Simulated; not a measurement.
# Pb2Cs2Cd4Br2, r2SCANh: a self-consistent calculation at fixed positions

Program: an electronic-structure code (development build), plane waves with its own PAW datasets. The cell is a known structure type with other elements put in, at an estimated volume. It was generated, and needn't be a real material.

## Input

Lengths are in Å, energies in eV and positions fractional. Keys for the starting density, mixing and convergence are left out.

```yaml
crystal:
  lattice:
    - [5.342272, 0.0, 0.0]
    - [0.0, 14.418003, 0.0]
    - [-0.193405, 0.0, 4.853462]
  atoms:
    - { symbol: Pb, position: [0.0, 0.0, 0.5] }
    - { symbol: Pb, position: [0.0, 0.5, 0.5] }
    - { symbol: Cs, position: [0.35556, 0.25, 0.48626] }
    - { symbol: Cs, position: [0.64444, 0.75, 0.51374] }
    - { symbol: Cd, position: [0.99848, 0.14368, 0.00569] }
    - { symbol: Cd, position: [0.00152, 0.64368, 0.99431] }
    - { symbol: Cd, position: [0.00152, 0.85632, 0.99431] }
    - { symbol: Cd, position: [0.99848, 0.35632, 0.00569] }
    - { symbol: Br, position: [0.5, 0.0, 0.5] }
    - { symbol: Br, position: [0.5, 0.5, 0.5] }
kpoints:
  mp_grid: { grid: [2, 1, 3], shift: [0, 0, 0] }
magnetization:
  spin_polarized: false
scf:
  occupations: { method: fermi_dirac, width: 0.0358 }
hamiltonian:
  pseudopotentials: { kind: paw }
  xc: r2scanh
basis:
  ecutwfc: 500
```

## Result

The hybrid ran on the mesh above. Its free energy and density were then corrected to a 4×2×4 mesh, by adding the change that an r2SCAN run showed between the two meshes.

- Free energy: -73870.4199 eV per cell, -7387.0420 eV per atom (its zero depends on the PAW datasets)
- Valence electrons: 140
- k-points at the start of the run: 4
- Spin: not polarised

Electrons near each atom are the smooth valence density's integral over a sphere (radii in Å: Pb 1.40, Cs 1.40, Cd 1.40, Br 1.40). The spheres may overlap, only waves up to 11 Å⁻¹ are summed, and the values aren't ionic charges.

| Atom | Electrons |
|---|---|
| Pb 1 | 12.06 |
| Pb 2 | 12.06 |
| Cs 3 | 6.70 |
| Cs 4 | 6.70 |
| Cd 5 | 18.67 |
| Cd 6 | 18.67 |
| Cd 7 | 18.67 |
| Cd 8 | 18.67 |
| Br 9 | 6.22 |
| Br 10 | 6.22 |

Long-wave Fourier components of the smooth valence density, as its integral over the cell times exp(-iG·r), in electrons:

| h k l | d, Å | Re | Im |
|---|---|---|---|
| 0 2 0 | 7.209 | 5.41 | 0.00 |
| 1 0 0 | 5.338 | 74.0 | 0.00 |
| 1 1 0 | 5.006 | -8.60 | 0.00 |
| 1 -1 0 | 5.006 | 8.60 | 0.00 |
| 0 0 1 | 4.854 | 24.7 | 0.00 |
| 0 1 1 | 4.600 | -2.79 | 0.00 |
| 0 1 -1 | 4.600 | 2.79 | 0.00 |
| 1 2 0 | 4.290 | 1.66 | 0.00 |
| 1 -2 0 | 4.290 | 1.66 | 0.00 |
| 0 2 1 | 4.026 | -33.1 | 0.00 |
| 0 2 -1 | 4.026 | -33.1 | 0.00 |
| 1 0 -1 | 3.664 | 56.0 | 0.00 |
| 0 4 0 | 3.604 | -20.0 | 0.00 |
| 1 3 0 | 3.572 | 6.51 | 0.00 |

This state isn't known to be the ground state.
